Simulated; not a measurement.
# W2Ru6, PBE: a self-consistent calculation at fixed positions

Program: an electronic-structure code (development build), plane waves with its own PAW datasets. The cell is a known structure type with other elements put in, at an estimated volume. It was generated, and needn't be a real material.

## Input

Lengths are in Å, energies in eV and positions fractional. Keys for the starting density, mixing and convergence are left out.

```yaml
crystal:
  lattice:
    - [2.78182, 4.81825, 0.0]
    - [-2.78182, 4.81825, 0.0]
    - [0.0, 0.0, 4.435821]
  atoms:
    - { symbol: W, position: [0.3333, 0.3334, 0.25] }
    - { symbol: W, position: [0.6666, 0.6667, 0.75] }
    - { symbol: Ru, position: [0.833, 0.833, 0.25] }
    - { symbol: Ru, position: [0.167, 0.666, 0.75] }
    - { symbol: Ru, position: [0.334, 0.833, 0.25] }
    - { symbol: Ru, position: [0.167, 0.167, 0.75] }
    - { symbol: Ru, position: [0.833, 0.334, 0.25] }
    - { symbol: Ru, position: [0.666, 0.167, 0.75] }
kpoints:
  mp_grid: { grid: [4, 4, 4], shift: [0.0, 0.0, 0.0] }
magnetization:
  spin_polarized: false
scf:
  occupations: { method: cold, width: 0.1077 }
  lower_state_search: "off"
hamiltonian:
  pseudopotentials: { kind: paw }
  xc: pbe
basis:
  ecutwfc: 420
```

## Result

- Free energy: -56042.0490 eV per cell, -7005.2561 eV per atom (its zero depends on the PAW datasets)
- Energy extrapolated to zero smearing: -56042.0491 eV per cell
- Valence electrons: 124
- k-points at the start of the run: 21
- Spin: not polarised

Electrons near each atom are the smooth valence density's integral over a sphere (radii in Å: W 1.40, Ru 1.40). The spheres may overlap, only waves up to 11 Å⁻¹ are summed, and the values aren't ionic charges.

| Atom | Electrons |
|---|---|
| W 1 | 12.48 |
| W 2 | 12.48 |
| Ru 3 | 15.30 |
| Ru 4 | 15.30 |
| Ru 5 | 15.30 |
| Ru 6 | 15.30 |
| Ru 7 | 15.30 |
| Ru 8 | 15.30 |

Long-wave Fourier components of the smooth valence density, as its integral over the cell times exp(-iG·r), in electrons:

| h k l | d, Å | Re | Im |
|---|---|---|---|
| 0 1 0 | 4.818 | 2.11 | 0.00 |
| 1 0 0 | 4.818 | 2.11 | 0.00 |
| 1 1 0 | 4.818 | 2.12 | 0.00 |
| 0 1 1 | 3.263 | 4.22 | 0.00 |
| 0 1 -1 | 3.263 | -4.22 | 0.00 |
| 1 0 1 | 3.263 | 4.22 | 0.00 |
| 1 0 -1 | 3.263 | -4.22 | 0.00 |
| 1 1 1 | 3.263 | -4.21 | 0.00 |
| 1 1 -1 | 3.263 | 4.21 | 0.00 |
| 1 -1 0 | 2.782 | -4.55 | 0.01 |
| 1 2 0 | 2.782 | -4.55 | 0.00 |
| 2 1 0 | 2.782 | -4.55 | 0.00 |
| 0 2 0 | 2.409 | -28.0 | 0.00 |
| 2 0 0 | 2.409 | -28.0 | 0.00 |

This state isn't known to be the ground state.
